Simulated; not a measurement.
# Ni4Si2O8, PBE +U: a self-consistent calculation at fixed positions

Program: an electronic-structure code (development build), plane waves with its own PAW datasets. The cell matches entry 9000729 of the Crystallography Open Database, at 0.981 times its volume per atom.

## Input

Lengths are in Å, energies in eV and positions fractional. Keys for the starting density, mixing and convergence are left out.

```yaml
crystal:
  lattice:
    - [0.0, 4.02132957, 4.02132957]
    - [4.02132957, 0.0, 4.02132957]
    - [4.02132957, 4.02132957, 0.0]
  atoms:
    - { symbol: Ni, position: [0.5, 0.5, 0.5] }
    - { symbol: Ni, position: [0.0, 0.5, 0.5] }
    - { symbol: Ni, position: [0.5, 0.5, 0.0] }
    - { symbol: Ni, position: [0.5, 0.0, 0.5] }
    - { symbol: Si, position: [0.125, 0.125, 0.125] }
    - { symbol: Si, position: [0.875, 0.875, 0.875] }
    - { symbol: O, position: [0.2435, 0.2435, 0.2435] }
    - { symbol: O, position: [0.2305, 0.7565, 0.7565] }
    - { symbol: O, position: [0.2435, 0.2435, 0.7695] }
    - { symbol: O, position: [0.7565, 0.2305, 0.7565] }
    - { symbol: O, position: [0.7695, 0.2435, 0.2435] }
    - { symbol: O, position: [0.7565, 0.7565, 0.7565] }
    - { symbol: O, position: [0.2435, 0.7695, 0.2435] }
    - { symbol: O, position: [0.7565, 0.7565, 0.2305] }
kpoints:
  mp_grid: { grid: [4, 4, 4], shift: [0.0, 0.0, 0.0] }
magnetization:
  spin_polarized: true
scf:
  occupations: { method: methfessel_paxton, width: 0.0908 }
hamiltonian:
  pseudopotentials: { kind: paw }
  xc: pbe
  hubbard:
    projectors: all-electron-ortho-atomic
    sites: [{ species: Ni, l: d, u: 7.02, j: 0.75 }]
basis:
  ecutwfc: 420
```

## Result

- Free energy: -29168.1534 eV per cell, -2083.4395 eV per atom (its zero depends on the PAW datasets)
- Energy extrapolated to zero smearing: -29168.1534 eV per cell
- Valence electrons: 128
- k-points at the start of the run: 36 (the crystal's symmetry wasn't imposed)
- Spin: collinear
- Total spin moment of the cell: about 8.0 μB

Electrons near each atom are the smooth valence density's integral over a sphere (radii in Å: Ni 1.38, Si 1.40, O 0.95). The spheres may overlap, only waves up to 11 Å⁻¹ are summed, and the values aren't ionic charges. The spin moments are the program's own, from other spheres that don't overlap.

| Atom | Electrons | Spin moment, μB |
|---|---|---|
| Ni 1 | 17.63 | 1.72 |
| Ni 2 | 17.63 | 1.72 |
| Ni 3 | 17.63 | 1.72 |
| Ni 4 | 17.63 | 1.72 |
| Si 5 | 6.80 | 0.01 |
| Si 6 | 6.80 | 0.01 |
| O 7 | 5.88 | 0.09 |
| O 8 | 5.88 | 0.09 |
| O 9 | 5.88 | 0.09 |
| O 10 | 5.88 | 0.09 |
| O 11 | 5.88 | 0.09 |
| O 12 | 5.88 | 0.09 |
| O 13 | 5.88 | 0.09 |
| O 14 | 5.88 | 0.09 |

Long-wave Fourier components of the smooth valence density, as its integral over the cell times exp(-iG·r), in electrons:

| h k l | d, Å | Re | Im |
|---|---|---|---|
| 0 0 1 | 4.643 | -25.5 | 0.00 |
| 0 1 0 | 4.643 | -25.5 | 0.00 |
| 1 0 0 | 4.643 | -25.5 | 0.00 |
| 1 1 1 | 4.643 | 25.5 | 0.00 |
| 0 1 -1 | 2.844 | 1.68 | 0.00 |
| 1 0 -1 | 2.844 | 1.68 | 0.00 |
| 1 1 2 | 2.844 | -1.68 | 0.00 |
| 1 2 1 | 2.844 | -1.68 | 0.00 |
| 1 -1 0 | 2.844 | 1.68 | 0.00 |
| 2 1 1 | 2.844 | -1.68 | 0.00 |
| 0 1 2 | 2.425 | -25.3 | 0.00 |
| 0 2 1 | 2.425 | -25.3 | 0.00 |
| 1 0 2 | 2.425 | -25.3 | 0.00 |
| 1 1 -1 | 2.425 | 25.3 | 0.00 |

This state isn't known to be the ground state.
